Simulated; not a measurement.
# Sb2Co6Y6, PBE: a self-consistent calculation at fixed positions

Program: an electronic-structure code (development build), plane waves with its own PAW datasets. The cell is disordered. It was generated, and needn't be a real material.

## Input

Lengths are in Å, energies in eV and positions fractional. Keys for the starting density, mixing and convergence are left out.

```yaml
crystal:
  lattice:
    - [7.452223, -1.168041, 1.015626]
    - [-1.928939, 6.328063, -2.119026]
    - [-0.018693, -0.061099, 7.15633]
  atoms:
    - { symbol: Sb, position: [0.643413, 0.471214, 0.732088] }
    - { symbol: Sb, position: [0.308844, 0.421143, 0.548901] }
    - { symbol: Co, position: [0.106782, 0.880114, 0.211231] }
    - { symbol: Co, position: [0.824001, 0.976513, 0.277966] }
    - { symbol: "Y", position: [0.385108, 0.996202, 0.503935] }
    - { symbol: "Y", position: [0.062175, 0.617133, 0.810449] }
    - { symbol: Co, position: [0.305472, 0.086939, 0.916632] }
    - { symbol: Co, position: [0.221857, 0.396041, 0.955022] }
    - { symbol: Co, position: [0.483182, 0.681553, 0.197457] }
    - { symbol: Co, position: [0.781392, 0.179244, 0.622776] }
    - { symbol: "Y", position: [0.54469, 0.855362, 0.853317] }
    - { symbol: "Y", position: [0.921131, 0.855477, 0.58374] }
    - { symbol: "Y", position: [0.028496, 0.449845, 0.324767] }
    - { symbol: "Y", position: [0.581616, 0.342742, 0.235625] }
kpoints:
  mp_grid: { grid: [3, 3, 3], shift: [0.5, 0.5, 0.5] }
magnetization:
  spin_polarized: false
scf:
  occupations: { method: fermi_dirac }
  lower_state_search: "off"
hamiltonian:
  pseudopotentials: { kind: paw }
  xc: pbe
basis:
  ecutwfc: 420
```

## Result

- Free energy: -66813.2363 eV per cell, -4772.3740 eV per atom (its zero depends on the PAW datasets)
- Energy extrapolated to zero smearing: -66812.8688 eV per cell
- Valence electrons: 198
- k-points at the start of the run: 14
- Spin: not polarised

Electrons near each atom are the smooth valence density's integral over a sphere (radii in Å: Sb 1.40, Co 1.39, Y 1.40). The spheres may overlap, only waves up to 11 Å⁻¹ are summed, and the values aren't ionic charges.

| Atom | Electrons |
|---|---|
| Sb 1 | 13.32 |
| Sb 2 | 13.27 |
| Co 3 | 16.32 |
| Co 4 | 16.36 |
| Y 5 | 8.99 |
| Y 6 | 9.05 |
| Co 7 | 16.43 |
| Co 8 | 16.36 |
| Co 9 | 16.39 |
| Co 10 | 16.56 |
| Y 11 | 8.94 |
| Y 12 | 8.99 |
| Y 13 | 8.95 |
| Y 14 | 8.88 |

Long-wave Fourier components of the smooth valence density, as its integral over the cell times exp(-iG·r), in electrons:

| h k l | d, Å | Re | Im |
|---|---|---|---|
| 0 0 1 | 6.799 | -1.80 | -2.13 |
| 1 0 0 | 6.787 | -6.80 | -14.3 |
| 0 1 0 | 5.938 | 4.10 | -2.94 |
| 1 -1 0 | 5.933 | 12.4 | 8.54 |
| 0 1 -1 | 5.281 | -27.1 | 21.9 |
| 1 -1 1 | 5.244 | 18.2 | -16.9 |
| 1 0 -1 | 4.829 | -7.85 | -21.1 |
| 1 0 1 | 4.778 | -8.84 | -37.8 |
| 1 -1 -1 | 3.962 | -2.50 | 6.84 |
| 0 1 1 | 3.949 | 19.7 | -7.59 |
| 1 1 0 | 3.734 | 11.7 | 16.1 |
| 2 -1 0 | 3.731 | -20.6 | -14.1 |
| 1 1 -1 | 3.563 | -22.8 | 5.51 |
| 2 -1 1 | 3.530 | -1.60 | 2.00 |

This state isn't known to be the ground state.
